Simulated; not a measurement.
# In2IO4Lu, r2SCAN: a self-consistent calculation at fixed positions

Program: an electronic-structure code (development build), plane waves with its own PAW datasets. The cell is a known structure type with other elements put in, at an estimated volume. It was generated, and needn't be a real material.

## Input

Lengths are in Å, energies in eV and positions fractional. Keys for the starting density, mixing and convergence are left out.

```yaml
crystal:
  lattice:
    - [3.766656, 0.0, 0.0]
    - [0.0, 3.766656, 0.0]
    - [0.0, 0.0, 9.286047]
  atoms:
    - { symbol: In, position: [0.5, 0.5, 0.7428] }
    - { symbol: In, position: [0.5, 0.5, 0.2572] }
    - { symbol: I, position: [0.0, 0.0, 0.5] }
    - { symbol: O, position: [0.5, 0.0, 0.86] }
    - { symbol: O, position: [0.0, 0.5, 0.86] }
    - { symbol: O, position: [0.5, 0.0, 0.14] }
    - { symbol: O, position: [0.0, 0.5, 0.14] }
    - { symbol: Lu, position: [0.0, 0.0, 0.0] }
kpoints:
  mp_grid: { grid: [5, 5, 2], shift: [0.5, 0.5, 0.0] }
magnetization:
  spin_polarized: false
scf:
  occupations: { method: fermi_dirac, width: 0.0765 }
  lower_state_search: "off"
hamiltonian:
  pseudopotentials: { kind: paw }
  xc: r2scan
basis:
  ecutwfc: 500
```

## Result

- Free energy: -35774.4872 eV per cell, -4471.8109 eV per atom (its zero depends on the PAW datasets)
- Energy extrapolated to zero smearing: -35774.4799 eV per cell
- Valence electrons: 92
- k-points at the start of the run: 12
- Spin: not polarised

Electrons near each atom are the smooth valence density's integral over a sphere (radii in Å: In 1.40, I 1.40, O 0.95, Lu 1.40). The spheres may overlap, only waves up to 11 Å⁻¹ are summed, and the values aren't ionic charges.

| Atom | Electrons |
|---|---|
| In 1 | 11.40 |
| In 2 | 11.40 |
| I 3 | 15.11 |
| O 4 | 5.72 |
| O 5 | 5.72 |
| O 6 | 5.72 |
| O 7 | 5.72 |
| Lu 8 | 23.05 |

Long-wave Fourier components of the smooth valence density, as its integral over the cell times exp(-iG·r), in electrons:

| h k l | d, Å | Re | Im |
|---|---|---|---|
| 0 0 1 | 9.286 | 21.8 | 0.00 |
| 0 0 2 | 4.643 | 10.3 | 0.00 |
| 0 1 0 | 3.767 | 13.7 | 0.00 |
| 1 0 0 | 3.767 | 13.7 | 0.00 |
| 0 1 1 | 3.490 | 8.02 | 0.00 |
| 0 1 -1 | 3.490 | 8.02 | 0.00 |
| 1 0 1 | 3.490 | 8.02 | 0.00 |
| 1 0 -1 | 3.490 | 8.02 | 0.00 |
| 0 0 3 | 3.095 | -7.27 | 0.00 |
| 0 1 2 | 2.925 | 41.5 | 0.00 |
| 0 1 -2 | 2.925 | 41.5 | 0.00 |
| 1 0 2 | 2.925 | 41.5 | 0.00 |
| 1 0 -2 | 2.925 | 41.5 | 0.00 |
| 1 1 0 | 2.663 | 21.7 | 0.00 |

This state isn't known to be the ground state.
